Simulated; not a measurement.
# Rh2Te4, HSE06: a self-consistent calculation at fixed positions

Program: an electronic-structure code (development build), plane waves with its own PAW datasets. The cell is a known structure type with other elements put in, at an estimated volume. It was generated, and needn't be a real material.

## Input

Lengths are in Å, energies in eV and positions fractional. Keys for the starting density, mixing and convergence are left out.

```yaml
crystal:
  lattice:
    - [6.20659865, 0.0, 0.0]
    - [0.0, 6.20659865, 0.0]
    - [0.0, 0.0, 4.24230021]
  atoms:
    - { symbol: Rh, position: [0.0, 0.0, 0.0], spin: 1.0 }
    - { symbol: Rh, position: [0.5, 0.5, 0.5], spin: 1.0 }
    - { symbol: Te, position: [0.3066, 0.3066, 0.0] }
    - { symbol: Te, position: [0.1934, 0.8066, 0.5] }
    - { symbol: Te, position: [0.6934, 0.6934, 0.0] }
    - { symbol: Te, position: [0.8066, 0.1934, 0.5] }
kpoints:
  mp_grid: { grid: [2, 2, 3], shift: [0, 0, 0] }
magnetization:
  spin_polarized: true
scf:
  occupations: { method: fermi_dirac }
hamiltonian:
  pseudopotentials: { kind: paw }
  xc: hse06
basis:
  ecutwfc: 420
```

## Result

The hybrid ran on the mesh above. Its free energy and density were then corrected to a 3×3×4 mesh, by adding the change that a PBE run showed between the two meshes.

- Free energy: -40748.1761 eV per cell, -6791.3627 eV per atom (its zero depends on the PAW datasets)
- Valence electrons: 98
- k-points at the start of the run: 6
- Spin: collinear
- Total spin moment of the cell: about 1.9 μB

Electrons near each atom are the smooth valence density's integral over a sphere (radii in Å: Rh 1.40, Te 1.40). The spheres may overlap, only waves up to 11 Å⁻¹ are summed, and the values aren't ionic charges. The spin moments are the program's own, from other spheres that don't overlap.

| Atom | Electrons | Spin moment, μB |
|---|---|---|
| Rh 1 | 16.28 | 0.18 |
| Rh 2 | 16.28 | 0.18 |
| Te 3 | 14.02 | 0.21 |
| Te 4 | 14.02 | 0.21 |
| Te 5 | 14.02 | 0.21 |
| Te 6 | 14.02 | 0.21 |

Long-wave Fourier components of the smooth valence density, as its integral over the cell times exp(-iG·r), in electrons:

| h k l | d, Å | Re | Im |
|---|---|---|---|
| 1 1 0 | 4.389 | 32.8 | 0.00 |
| 1 -1 0 | 4.389 | 32.8 | 0.00 |
| 0 1 1 | 3.502 | 9.35 | 0.00 |
| 0 1 -1 | 3.502 | 9.35 | 0.00 |
| 1 0 1 | 3.502 | 9.35 | 0.00 |
| 1 0 -1 | 3.502 | 9.35 | 0.00 |
| 0 2 0 | 3.103 | -6.97 | 0.00 |
| 2 0 0 | 3.103 | -6.97 | 0.00 |
| 1 1 1 | 3.050 | -33.2 | 0.00 |
| 1 1 -1 | 3.050 | -33.2 | 0.00 |
| 1 -1 1 | 3.050 | 33.2 | 0.00 |
| 1 -1 -1 | 3.050 | 33.2 | 0.00 |
| 1 2 0 | 2.776 | 21.3 | 0.00 |
| 1 -2 0 | 2.776 | -21.3 | 0.00 |

This state isn't known to be the ground state.
